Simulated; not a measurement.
# Sc2GeTeO6, a composed functional: a self-consistent calculation at fixed positions

Program: an electronic-structure code (development build), plane waves with its own PAW datasets. The cell is a known structure type with other elements put in, then strained and with its atoms displaced. It was generated, and needn't be a real material.

## Input

Lengths are in Å, energies in eV and positions fractional. Keys for the starting density, mixing and convergence are left out.

```yaml
crystal:
  lattice:
    - [2.531865, 4.389496, 0.005257]
    - [-2.517929, 4.38145, -0.007879]
    - [0.007919, -2.925096, 4.851618]
  atoms:
    - { symbol: Sc, position: [0.320425, 0.295292, 0.901332] }
    - { symbol: Sc, position: [0.021862, 0.019393, 0.092825] }
    - { symbol: Ge, position: [0.481605, 0.525769, 0.530232] }
    - { symbol: Te, position: [0.814436, 0.833167, 0.452035] }
    - { symbol: O, position: [0.870593, 0.625536, 0.742454] }
    - { symbol: O, position: [0.221159, 0.88092, 0.719449] }
    - { symbol: O, position: [0.59741, 0.235631, 0.714629] }
    - { symbol: O, position: [0.07338, 0.476923, 0.277792] }
    - { symbol: O, position: [0.717244, 0.093534, 0.273641] }
    - { symbol: O, position: [0.445971, 0.730993, 0.278525] }
kpoints:
  mp_grid: { grid: [3, 3, 2], shift: [0, 0, 0] }
magnetization:
  spin_polarized: false
scf:
  occupations: { method: fermi_dirac }
hamiltonian:
  pseudopotentials: { kind: paw }
  xc: { exchange: pbe, correlation: pbe, exx: { coeff: 0.397 } }
basis:
  ecutwfc: 420
```

## Result

The hybrid ran on the mesh above. Its free energy and density were then corrected to a 4×4×4 mesh, by adding the change that a PBE run showed between the two meshes.

- Free energy: -18954.8591 eV per cell, -1895.4859 eV per atom (its zero depends on the PAW datasets)
- Valence electrons: 88
- k-points at the start of the run: 10
- Spin: not polarised

Electrons near each atom are the smooth valence density's integral over a sphere (radii in Å: Sc 1.40, Ge 1.40, Te 1.40, O 0.95). The spheres may overlap, only waves up to 11 Å⁻¹ are summed, and the values aren't ionic charges.

| Atom | Electrons |
|---|---|
| Sc 1 | 9.95 |
| Sc 2 | 9.93 |
| Ge 3 | 14.29 |
| Te 4 | 15.92 |
| O 5 | 5.81 |
| O 6 | 5.94 |
| O 7 | 5.93 |
| O 8 | 6.01 |
| O 9 | 6.03 |
| O 10 | 5.94 |

Long-wave Fourier components of the smooth valence density, as its integral over the cell times exp(-iG·r), in electrons:

| h k l | d, Å | Re | Im |
|---|---|---|---|
| 0 0 1 | 4.851 | -14.6 | -1.10 |
| 1 0 0 | 4.201 | -3.16 | 3.98 |
| 1 1 -1 | 4.200 | -2.93 | -4.93 |
| 0 1 0 | 4.180 | -0.56 | 6.99 |
| 1 1 0 | 3.755 | 6.59 | 14.2 |
| 0 1 -1 | 3.754 | 3.88 | -10.3 |
| 1 0 -1 | 3.747 | 4.87 | -7.06 |
| 1 0 1 | 2.805 | 14.0 | -17.7 |
| 1 1 -2 | 2.801 | 13.6 | 21.6 |
| 0 1 1 | 2.789 | 12.4 | -19.5 |
| 2 1 -1 | 2.534 | 15.4 | 0.08 |
| 1 2 -1 | 2.527 | 15.9 | -0.82 |
| 1 -1 0 | 2.525 | 15.2 | 0.89 |
| 0 1 -2 | 2.428 | -2.48 | 4.74 |

This state isn't known to be the ground state.
